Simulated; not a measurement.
# Cr2Se2, PBE with spin-orbit coupling: a self-consistent calculation at fixed positions

Program: an electronic-structure code (development build), plane waves with its own PAW datasets. The cell is a known structure type with other elements put in, at an estimated volume. It was generated, and needn't be a real material.

## Input

Lengths are in Å, energies in eV and positions fractional. Keys for the starting density, mixing and convergence are left out.

```yaml
crystal:
  lattice:
    - [3.54396497, 0.0, 0.0]
    - [-1.77198249, 3.06916747, 0.0]
    - [0.0, 0.0, 6.19448589]
  atoms:
    - { symbol: Cr, position: [0.0, 0.0, 0.0], spin: 3, spin_axis: [0.0, 0.0, 1.0] }
    - { symbol: Cr, position: [0.0, 0.0, 0.5], spin: -3, spin_axis: [0.0, 0.0, 1.0] }
    - { symbol: Se, position: [0.3333, 0.6667, 0.25] }
    - { symbol: Se, position: [0.6666, 0.3333, 0.75] }
kpoints:
  mp_grid: { grid: [6, 6, 3], shift: [0.0, 0.0, 0.0] }
magnetization:
  noncollinear: true
  spin_orbit: true
scf:
  occupations: { method: fermi_dirac }
hamiltonian:
  pseudopotentials: { kind: paw_fr }
  xc: pbe
basis:
  ecutwfc: 420
```

## Result

- Free energy: -17695.2367 eV per cell, -4423.8092 eV per atom (its zero depends on the PAW datasets)
- Energy extrapolated to zero smearing: -17695.1848 eV per cell
- Valence electrons: 60
- k-points at the start of the run: 39
- Spin: spinor wavefunctions
- Total spin moment of the cell: about (0.0, 0.0, 0.0) μB

Electrons near each atom are the smooth valence density's integral over a sphere (radii in Å: Cr 1.40, Se 1.40). The spheres may overlap, only waves up to 11 Å⁻¹ are summed, and the values aren't ionic charges. The spin moments are the program's own, under a smooth weight round each atom that overlaps its neighbours', so an atom can show some of a neighbour's spin and they needn't add up to the total.

| Atom | Electrons | Spin moment (x, y, z), μB |
|---|---|---|
| Cr 1 | 13.33 | 0.00, 0.00, 2.67 |
| Cr 2 | 13.33 | 0.00, 0.00, -2.67 |
| Se 3 | 15.30 | 0.00, 0.00, 0.00 |
| Se 4 | 15.30 | 0.00, 0.00, 0.00 |

Long-wave Fourier components of the smooth valence density, as its integral over the cell times exp(-iG·r), in electrons:

| h k l | d, Å | Re | Im |
|---|---|---|---|
| 0 0 2 | 3.097 | -3.06 | 0.00 |
| 0 1 0 | 3.069 | 8.03 | 0.00 |
| 1 0 0 | 3.069 | 8.02 | 0.00 |
| 1 -1 0 | 3.069 | 8.02 | 0.00 |
| 0 1 1 | 2.750 | 17.7 | 0.00 |
| 0 1 -1 | 2.750 | -17.7 | 0.00 |
| 1 0 1 | 2.750 | -17.7 | -0.01 |
| 1 0 -1 | 2.750 | 17.7 | 0.01 |
| 1 -1 1 | 2.750 | 17.7 | 0.01 |
| 1 -1 -1 | 2.750 | -17.7 | -0.01 |
| 0 1 2 | 2.180 | 23.0 | 0.00 |
| 0 1 -2 | 2.180 | 23.0 | 0.00 |
| 1 0 2 | 2.180 | 23.0 | 0.00 |
| 1 0 -2 | 2.180 | 23.0 | 0.00 |

A later search on this cell and these settings reached a state 1.1 meV per atom lower, so the state above isn't the ground state.
